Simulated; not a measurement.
# Sm2CrC8, a composed functional: a self-consistent calculation at fixed positions

Program: an electronic-structure code (development build), plane waves with its own PAW datasets. The cell is a crystal's, with a point defect. It was generated, and needn't be a real material.

## Input

Lengths are in Å, energies in eV and positions fractional. Keys for the starting density, mixing and convergence are left out.

```yaml
crystal:
  lattice:
    - [-3.650628, 3.66562, 3.215215]
    - [3.653468, -3.655996, 3.207476]
    - [3.656726, 3.662093, -3.204236]
  atoms:
    - { symbol: Sm, position: [0.999409, 0.989719, 0.00404] }
    - { symbol: Sm, position: [0.760945, 0.243841, 0.489664] }
    - { symbol: Cr, position: [0.24638, 0.748398, 0.507281] }
    - { symbol: C, position: [0.514457, 0.327478, 0.193142] }
    - { symbol: C, position: [0.080573, 0.379799, 0.323727] }
    - { symbol: C, position: [0.153955, 0.333514, 0.827638] }
    - { symbol: C, position: [0.094578, 0.775007, 0.691157] }
    - { symbol: C, position: [0.255495, 0.925156, 0.327171] }
    - { symbol: C, position: [0.675223, 0.488412, 0.817946] }
    - { symbol: C, position: [0.611839, 0.920588, 0.69083] }
    - { symbol: C, position: [0.674654, 0.855957, 0.177085] }
kpoints:
  mp_grid: { grid: [4, 4, 4], shift: [0.5, 0.0, 0.0] }
magnetization:
  spin_polarized: false
scf:
  occupations: { method: gaussian, width: 0.0538 }
  lower_state_search: "off"
hamiltonian:
  pseudopotentials: { kind: paw }
  xc:
    exchange: { pbe: { weight: 1.0, kappa: 0.906, mu: 0.1128 } }
    correlation: pbe
basis:
  ecutwfc: 420
```

## Result

- Free energy: -21507.7953 eV per cell, -1955.2541 eV per atom (its zero depends on the PAW datasets)
- Energy extrapolated to zero smearing: -21507.7719 eV per cell
- Valence electrons: 78
- k-points at the start of the run: 32
- Spin: not polarised

Electrons near each atom are the smooth valence density's integral over a sphere (radii in Å: Sm 1.40, Cr 1.40, C 1.06). The spheres may overlap, only waves up to 11 Å⁻¹ are summed, and the values aren't ionic charges.

| Atom | Electrons |
|---|---|
| Sm 1 | 14.04 |
| Sm 2 | 14.04 |
| Cr 3 | 15.45 |
| C 4 | 3.07 |
| C 5 | 3.55 |
| C 6 | 3.04 |
| C 7 | 3.74 |
| C 8 | 3.60 |
| C 9 | 3.05 |
| C 10 | 3.51 |
| C 11 | 3.12 |

Long-wave Fourier components of the smooth valence density, as its integral over the cell times exp(-iG·r), in electrons:

| h k l | d, Å | Re | Im |
|---|---|---|---|
| 0 0 1 | 5.180 | -12.0 | -0.46 |
| 1 -1 0 | 5.171 | -11.9 | 0.68 |
| 1 0 0 | 4.837 | 12.0 | -0.76 |
| 0 1 0 | 4.827 | 12.1 | 1.11 |
| 1 0 -1 | 4.823 | 8.91 | 1.13 |
| 0 1 -1 | 4.823 | 12.8 | 0.83 |
| 1 -1 1 | 3.664 | 34.6 | -1.51 |
| 1 -1 -1 | 3.655 | 34.1 | -1.14 |
| 1 1 -1 | 3.211 | -9.78 | 0.96 |
| 1 0 1 | 2.923 | 5.40 | 4.46 |
| 2 -1 0 | 2.919 | 3.23 | 4.42 |
| 0 1 1 | 2.919 | 3.07 | -3.58 |
| 0 1 -2 | 2.916 | 2.46 | 5.26 |
| 2 -1 -1 | 2.914 | 7.26 | -4.52 |

This state isn't known to be the ground state.
